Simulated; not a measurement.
# Cu2Ag2Se2, a composed functional: a self-consistent calculation at fixed positions

Program: an electronic-structure code (development build), plane waves with its own PAW datasets. The cell is strained, with displaced atoms. It was generated, and needn't be a real material.

## Input

Lengths are in Å, energies in eV and positions fractional. Keys for the starting density, mixing and convergence are left out.

```yaml
crystal:
  lattice:
    - [4.29164, -0.031349, 0.116802]
    - [-0.031082, 4.18857, -0.050273]
    - [0.179542, -0.077941, 6.345424]
  atoms:
    - { symbol: Cu, position: [0.258078, 0.718931, 0.100624], spin: 1.0 }
    - { symbol: Cu, position: [0.736397, 0.238404, 0.896244], spin: 1.0 }
    - { symbol: Ag, position: [0.222507, 0.22794, 0.433147], spin: 0.0 }
    - { symbol: Ag, position: [0.778188, 0.760495, 0.538354], spin: 0.0 }
    - { symbol: Se, position: [0.266137, 0.279563, 0.870879], spin: 0.0 }
    - { symbol: Se, position: [0.77908, 0.746541, 0.140136], spin: 0.0 }
kpoints:
  mp_grid: { grid: [3, 3, 2], shift: [0, 0, 0] }
magnetization:
  spin_polarized: true
scf:
  occupations: { method: fermi_dirac }
hamiltonian:
  pseudopotentials: { kind: paw }
  xc:
    exchange: pbe
    correlation: pbe
    exx: { coeff: 0.364, omega: 0.256 }
basis:
  ecutwfc: 420
```

## Result

The hybrid ran on the mesh above. Its free energy and density were then corrected to a 4×4×3 mesh, by adding the change that a PBE run showed between the two meshes.

- Free energy: -39378.8977 eV per cell, -6563.1496 eV per atom (its zero depends on the PAW datasets)
- Valence electrons: 108
- k-points at the start of the run: 10
- Spin: collinear, with every site's spin moment under 0.01 μB

Electrons near each atom are the smooth valence density's integral over a sphere (radii in Å: Cu 1.40, Ag 1.40, Se 1.40). The spheres may overlap, only waves up to 11 Å⁻¹ are summed, and the values aren't ionic charges.

| Atom | Electrons |
|---|---|
| Cu 1 | 19.14 |
| Cu 2 | 19.06 |
| Ag 3 | 17.86 |
| Ag 4 | 17.96 |
| Se 5 | 15.50 |
| Se 6 | 15.51 |

Long-wave Fourier components of the smooth valence density, as the integral over the cell of the density times exp(-iG·r), in electrons:

| h k l | d, Å | Re | Im |
|---|---|---|---|
| 0 0 1 | 6.337 | 15.4 | -3.29 |
| 1 0 0 | 4.286 | 4.14 | -0.22 |
| 0 1 0 | 4.187 | -1.54 | 0.03 |
| 1 0 1 | 3.645 | -15.6 | -5.12 |
| 0 1 -1 | 3.532 | -33.2 | -1.91 |
| 1 0 -1 | 3.463 | 3.95 | 1.60 |
| 0 1 1 | 3.456 | 21.2 | -0.90 |
| 0 0 2 | 3.168 | 26.1 | 4.08 |
| 1 -1 0 | 3.016 | 18.0 | 1.11 |
| 1 1 0 | 2.975 | -16.4 | 8.43 |
| 1 -1 1 | 2.784 | -30.9 | -0.08 |
| 1 1 1 | 2.716 | 27.1 | 9.70 |
| 1 1 -1 | 2.671 | 33.0 | 4.20 |
| 1 -1 -1 | 2.666 | -30.7 | 5.51 |

This state isn't known to be the ground state.
